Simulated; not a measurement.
# SU, a composed functional: a self-consistent calculation at fixed positions

Program: an electronic-structure code (development build), plane waves with its own PAW datasets. The cell is a known structure type with other elements put in, at an estimated volume. It was generated, and needn't be a real material.

## Input

Lengths are in Å, energies in eV and positions fractional. Keys for the starting density, mixing and convergence are left out.

```yaml
crystal:
  lattice:
    - [0.0, 2.748126, 2.748126]
    - [2.748126, 0.0, 2.748126]
    - [2.748126, 2.748126, 0.0]
  atoms:
    - { symbol: S, position: [0.5, 0.5, 0.5] }
    - { symbol: U, position: [0.0, 0.0, 0.0] }
kpoints:
  mp_grid: { grid: [3, 3, 3], shift: [0, 0, 0] }
magnetization:
  spin_polarized: false
scf:
  occupations: { method: fermi_dirac }
hamiltonian:
  pseudopotentials: { kind: paw }
  xc:
    exchange: pbe
    correlation: pbe
    exx: { coeff: 0.114, omega: 0.259 }
basis:
  ecutwfc: 420
```

## Result

The hybrid ran on the mesh above. Its free energy and density were then corrected to a 6×6×6 mesh, by adding the change that a PBE run showed between the two meshes.

- Free energy: -14994.8211 eV per cell, -7497.4105 eV per atom (its zero depends on the PAW datasets)
- Valence electrons: 20
- k-points at the start of the run: 4
- Spin: not polarised

Electrons near each atom are the smooth valence density's integral over a sphere (radii in Å: S 1.32, U 1.40). The spheres may overlap, only waves up to 11 Å⁻¹ are summed, and the values aren't ionic charges.

| Atom | Electrons |
|---|---|
| S 1 | 5.66 |
| U 2 | 10.92 |

Long-wave Fourier components of the smooth valence density, as the integral over the cell of the density times exp(-iG·r), in electrons:

| h k l | d, Å | Re | Im |
|---|---|---|---|
| 1 1 1 | 3.173 | 3.05 | 0.00 |
| 0 0 1 | 3.173 | 3.05 | 0.00 |
| 0 1 0 | 3.173 | 3.05 | 0.00 |
| 1 0 0 | 3.173 | 3.05 | 0.00 |
| 0 1 1 | 2.748 | 6.78 | 0.00 |
| 1 0 1 | 2.748 | 6.78 | 0.00 |
| 1 1 0 | 2.748 | 6.78 | 0.00 |
| 0 1 -1 | 1.943 | 2.49 | 0.00 |
| 1 0 -1 | 1.943 | 2.49 | 0.00 |
| 1 1 2 | 1.943 | 2.49 | 0.00 |
| 1 2 1 | 1.943 | 2.49 | 0.00 |
| 1 -1 0 | 1.943 | 2.49 | 0.00 |
| 2 1 1 | 1.943 | 2.49 | 0.00 |
| 2 2 1 | 1.657 | 0.63 | 0.00 |

This state isn't known to be the ground state.
